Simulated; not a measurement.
# Nb, a composed functional: a self-consistent calculation at fixed positions

Program: an electronic-structure code (development build), plane waves with its own PAW datasets. The cell is a known structure type with other elements put in, then strained and with its atoms displaced. It was generated, and needn't be a real material.

## Input

Lengths are in Å, energies in eV and positions fractional. Keys for the starting density, mixing and convergence are left out.

```yaml
crystal:
  lattice:
    - [0.101427, 1.950692, 1.736192]
    - [2.004389, 0.020067, 1.817553]
    - [1.99181, 2.019473, 0.032646]
  atoms:
    - { symbol: Nb, position: [0.980712, 0.940094, 0.986526] }
kpoints:
  mp_grid: { grid: [8, 8, 8], shift: [0.0, 0.0, 0.0] }
magnetization:
  spin_polarized: true
scf:
  occupations: { method: tetrahedron }
hamiltonian:
  pseudopotentials: { kind: paw }
  xc: { exchange: r2scan, correlation: pbe }
basis:
  ecutwfc: 500
```

## Result

- Free energy: -4561.7512 eV per cell, -4561.7512 eV per atom (its zero depends on the PAW datasets)
- Valence electrons: 13
- k-points at the start of the run: 260
- Spin: collinear, with every site's spin moment under 0.01 μB

Electrons near each atom are the smooth valence density's integral over a sphere (radii in Å: Nb 1.40). The spheres may overlap, only waves up to 11 Å⁻¹ are summed, and the values aren't ionic charges.

| Atom | Electrons |
|---|---|
| Nb 1 | 12.36 |

Long-wave Fourier components of the smooth valence density, as its integral over the cell times exp(-iG·r), in electrons:

| h k l | d, Å | Re | Im |
|---|---|---|---|
| 1 1 1 | 2.235 | 3.82 | 2.51 |
| 0 1 0 | 2.213 | 4.18 | 1.65 |
| 0 0 1 | 2.180 | 4.34 | 0.37 |
| 1 0 0 | 2.082 | 3.94 | 0.48 |
| 1 0 1 | 1.973 | 3.54 | 0.74 |
| 0 1 1 | 1.943 | 3.14 | 1.56 |
| 1 1 0 | 1.758 | 2.44 | 1.32 |
| 1 1 2 | 1.418 | 1.12 | 0.88 |
| 1 -1 0 | 1.353 | 1.13 | -0.29 |
| 1 2 1 | 1.346 | 0.69 | 0.98 |
| 0 1 -1 | 1.331 | 1.09 | 0.33 |
| 2 1 1 | 1.294 | 0.76 | 0.65 |
| 1 0 -1 | 1.265 | 0.90 | 0.03 |
| 1 2 2 | 1.196 | 0.27 | 0.47 |

This state isn't known to be the ground state.
